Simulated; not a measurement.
# Pb4Te4Se6, a composed functional: a self-consistent calculation at fixed positions

Program: an electronic-structure code (development build), plane waves with its own PAW datasets. The cell is a known structure type with other elements put in, at an estimated volume. It was generated, and needn't be a real material.

## Input

Lengths are in Å, energies in eV and positions fractional. Keys for the starting density, mixing and convergence are left out.

```yaml
crystal:
  lattice:
    - [9.237718, 0.0, 0.0]
    - [0.0, 6.379171, 0.0]
    - [0.0, 0.0, 6.786538]
  atoms:
    - { symbol: Pb, position: [0.25, 0.75, 0.8069] }
    - { symbol: Pb, position: [0.75, 0.25, 0.1931] }
    - { symbol: Pb, position: [0.25, 0.25, 0.2571] }
    - { symbol: Pb, position: [0.75, 0.75, 0.7429] }
    - { symbol: Te, position: [0.9558, 0.25, 0.6656] }
    - { symbol: Te, position: [0.5442, 0.25, 0.6656] }
    - { symbol: Te, position: [0.4558, 0.75, 0.3344] }
    - { symbol: Te, position: [0.0442, 0.75, 0.3344] }
    - { symbol: Se, position: [0.25, 0.25, 0.7826] }
    - { symbol: Se, position: [0.75, 0.75, 0.2174] }
    - { symbol: Se, position: [0.0, 0.0, 0.0] }
    - { symbol: Se, position: [0.5, 0.5, 0.0] }
    - { symbol: Se, position: [0.5, 0.0, 0.0] }
    - { symbol: Se, position: [0.0, 0.5, 0.0] }
kpoints:
  mp_grid: { grid: [2, 3, 3], shift: [0.0, 0.5, 0.5] }
magnetization:
  spin_polarized: false
scf:
  occupations: { method: cold, width: 0.0136 }
  lower_state_search: "off"
hamiltonian:
  pseudopotentials: { kind: paw }
  xc: { exchange: rpbe, correlation: pbe }
basis:
  ecutwfc: 420
```

## Result

- Free energy: -108490.4458 eV per cell, -7749.3176 eV per atom (its zero depends on the PAW datasets)
- Energy extrapolated to zero smearing: -108490.4455 eV per cell
- Valence electrons: 216
- k-points at the start of the run: 8
- Spin: not polarised

Electrons near each atom are the smooth valence density's integral over a sphere (radii in Å: Pb 1.40, Te 1.40, Se 1.40). The spheres may overlap, only waves up to 11 Å⁻¹ are summed, and the values aren't ionic charges.

| Atom | Electrons |
|---|---|
| Pb 1 | 11.86 |
| Pb 2 | 11.86 |
| Pb 3 | 11.75 |
| Pb 4 | 11.75 |
| Te 5 | 13.99 |
| Te 6 | 13.99 |
| Te 7 | 13.99 |
| Te 8 | 13.99 |
| Se 9 | 14.94 |
| Se 10 | 14.94 |
| Se 11 | 14.94 |
| Se 12 | 14.94 |
| Se 13 | 14.94 |
| Se 14 | 14.94 |

Long-wave Fourier components of the smooth valence density, as its integral over the cell times exp(-iG·r), in electrons:

| h k l | d, Å | Re | Im |
|---|---|---|---|
| 0 0 1 | 6.787 | 43.4 | 0.00 |
| 1 0 1 | 5.469 | 13.6 | 0.00 |
| 1 0 -1 | 5.469 | -13.6 | 0.00 |
| 1 1 0 | 5.249 | -13.4 | 0.00 |
| 1 -1 0 | 5.249 | 13.4 | 0.00 |
| 0 1 1 | 4.648 | 29.2 | 0.00 |
| 0 1 -1 | 4.648 | -29.2 | 0.00 |
| 2 0 0 | 4.619 | 27.6 | 0.00 |
| 1 1 1 | 4.152 | -4.17 | 0.00 |
| 1 1 -1 | 4.152 | -4.17 | 0.00 |
| 1 -1 1 | 4.152 | 4.17 | 0.00 |
| 1 -1 -1 | 4.152 | 4.17 | 0.00 |
| 2 0 1 | 3.818 | 19.8 | 0.00 |
| 2 0 -1 | 3.818 | 19.8 | 0.00 |

This state isn't known to be the ground state.
